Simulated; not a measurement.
# NdFeO2, r2SCAN: a self-consistent calculation at fixed positions

Program: an electronic-structure code (development build), plane waves with its own PAW datasets. The cell is a known structure type with other elements put in, at an estimated volume. It was generated, and needn't be a real material.

## Input

Lengths are in Å, energies in eV and positions fractional. Keys for the starting density, mixing and convergence are left out.

```yaml
crystal:
  lattice:
    - [4.015043, 0.0, 0.0]
    - [0.0, 4.015043, 0.0]
    - [0.0, 0.0, 3.461451]
  atoms:
    - { symbol: Nd, position: [0.5, 0.5, 0.5] }
    - { symbol: Fe, position: [0.0, 0.0, 0.0] }
    - { symbol: O, position: [0.5, 0.0, 0.0] }
    - { symbol: O, position: [0.0, 0.5, 0.0] }
kpoints:
  mp_grid: { grid: [5, 5, 5], shift: [0.5, 0.5, 0.0] }
magnetization:
  spin_polarized: false
scf:
  occupations: { method: fermi_dirac, width: 0.0177 }
  lower_state_search: "off"
hamiltonian:
  pseudopotentials: { kind: paw }
  xc: r2scan
basis:
  ecutwfc: 500
```

## Result

- Free energy: -12967.9898 eV per cell, -3241.9975 eV per atom (its zero depends on the PAW datasets)
- Energy extrapolated to zero smearing: -12967.9777 eV per cell
- Valence electrons: 42
- k-points at the start of the run: 18
- Spin: not polarised

Electrons near each atom are the smooth valence density's integral over a sphere (radii in Å: Nd 1.40, Fe 1.40, O 0.95). The spheres may overlap, only waves up to 11 Å⁻¹ are summed, and the values aren't ionic charges.

| Atom | Electrons |
|---|---|
| Nd 1 | 11.41 |
| Fe 2 | 15.89 |
| O 3 | 5.68 |
| O 4 | 5.68 |

Long-wave Fourier components of the smooth valence density, as its integral over the cell times exp(-iG·r), in electrons:

| h k l | d, Å | Re | Im |
|---|---|---|---|
| 0 1 0 | 4.015 | 4.31 | 0.00 |
| 1 0 0 | 4.015 | 4.31 | 0.00 |
| 0 0 1 | 3.462 | 14.2 | 0.00 |
| 1 1 0 | 2.839 | 8.55 | 0.00 |
| 1 -1 0 | 2.839 | 8.55 | 0.00 |
| 0 1 1 | 2.622 | 15.8 | 0.00 |
| 0 1 -1 | 2.622 | 15.8 | 0.00 |
| 1 0 1 | 2.622 | 15.8 | 0.00 |
| 1 0 -1 | 2.622 | 15.8 | 0.00 |
| 1 1 1 | 2.195 | -1.60 | 0.00 |
| 1 1 -1 | 2.195 | -1.60 | 0.00 |
| 1 -1 1 | 2.195 | -1.60 | 0.00 |
| 1 -1 -1 | 2.195 | -1.60 | 0.00 |
| 0 2 0 | 2.007 | 17.8 | 0.00 |

A later search on this cell and these settings reached a state 34 meV per atom lower, so the state above isn't the ground state.
